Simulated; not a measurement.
# MnO6MoBa2, PBE with spin-orbit coupling: a self-consistent calculation at fixed positions

Program: an electronic-structure code (development build), plane waves with its own PAW datasets. The cell is strained, with displaced atoms. It was generated, and needn't be a real material.

## Input

Lengths are in Å, energies in eV and positions fractional. Keys for the starting density, mixing and convergence are left out.

```yaml
crystal:
  lattice:
    - [0.006952, 3.974843, 3.955985]
    - [3.997935, 0.039575, 3.923362]
    - [4.053247, 3.997531, -0.015736]
  atoms:
    - { symbol: Mn, position: [0.042118, 0.973325, 0.976025] }
    - { symbol: O, position: [0.72244, 0.240846, 0.272648] }
    - { symbol: O, position: [0.278191, 0.723277, 0.285863] }
    - { symbol: O, position: [0.235637, 0.77907, 0.746649] }
    - { symbol: O, position: [0.730942, 0.27445, 0.747885] }
    - { symbol: O, position: [0.262435, 0.301688, 0.741516] }
    - { symbol: O, position: [0.7274, 0.709889, 0.300499] }
    - { symbol: Mo, position: [0.488861, 0.495074, 0.538892] }
    - { symbol: Ba, position: [0.195546, 0.248753, 0.250924] }
    - { symbol: Ba, position: [0.763671, 0.71735, 0.78035] }
kpoints:
  mp_grid: { grid: [4, 4, 4], shift: [0.0, 0.5, 0.0] }
magnetization:
  noncollinear: true
  spin_orbit: true
scf:
  occupations: { method: fermi_dirac }
hamiltonian:
  pseudopotentials: { kind: paw_fr }
  xc: pbe
basis:
  ecutwfc: 420
```

## Result

- Free energy: -24173.2193 eV per cell, -2417.3219 eV per atom (its zero depends on the PAW datasets)
- Energy extrapolated to zero smearing: -24173.1318 eV per cell
- Valence electrons: 85
- k-points at the start of the run: 32
- Spin: spinor wavefunctions, with every site's spin moment under 0.01 μB

Electrons near each atom are the smooth valence density's integral over a sphere (radii in Å: Mn 1.40, O 0.95, Mo 1.40, Ba 1.40). The spheres may overlap, only waves up to 11 Å⁻¹ are summed, and the values aren't ionic charges.

| Atom | Electrons |
|---|---|
| Mn 1 | 15.02 |
| O 2 | 5.65 |
| O 3 | 5.77 |
| O 4 | 5.84 |
| O 5 | 5.81 |
| O 6 | 5.96 |
| O 7 | 5.80 |
| Mo 8 | 15.00 |
| Ba 9 | 7.49 |
| Ba 10 | 7.47 |

Long-wave Fourier components of the smooth valence density, as its integral over the cell times exp(-iG·r), in electrons:

| h k l | d, Å | Re | Im |
|---|---|---|---|
| 0 0 1 | 4.629 | -0.71 | 4.53 |
| 1 1 1 | 4.605 | -2.77 | 2.22 |
| 1 0 0 | 4.595 | 1.06 | -3.60 |
| 0 1 0 | 4.545 | -2.65 | 1.64 |
| 0 1 1 | 4.021 | 20.2 | 0.13 |
| 1 0 1 | 3.966 | 21.8 | -2.26 |
| 1 1 0 | 3.947 | 22.1 | -2.08 |
| 1 1 2 | 2.846 | 13.8 | -0.33 |
| 1 0 -1 | 2.834 | 13.8 | -2.84 |
| 2 1 1 | 2.804 | 14.1 | 2.18 |
| 1 -1 0 | 2.802 | 13.5 | -4.56 |
| 1 2 1 | 2.800 | 15.1 | 3.53 |
| 0 1 -1 | 2.792 | 15.0 | 1.57 |
| 0 1 2 | 2.436 | 1.48 | 7.05 |

A later search on this cell and these settings reached a state 131 meV per atom lower, so the state above isn't the ground state.
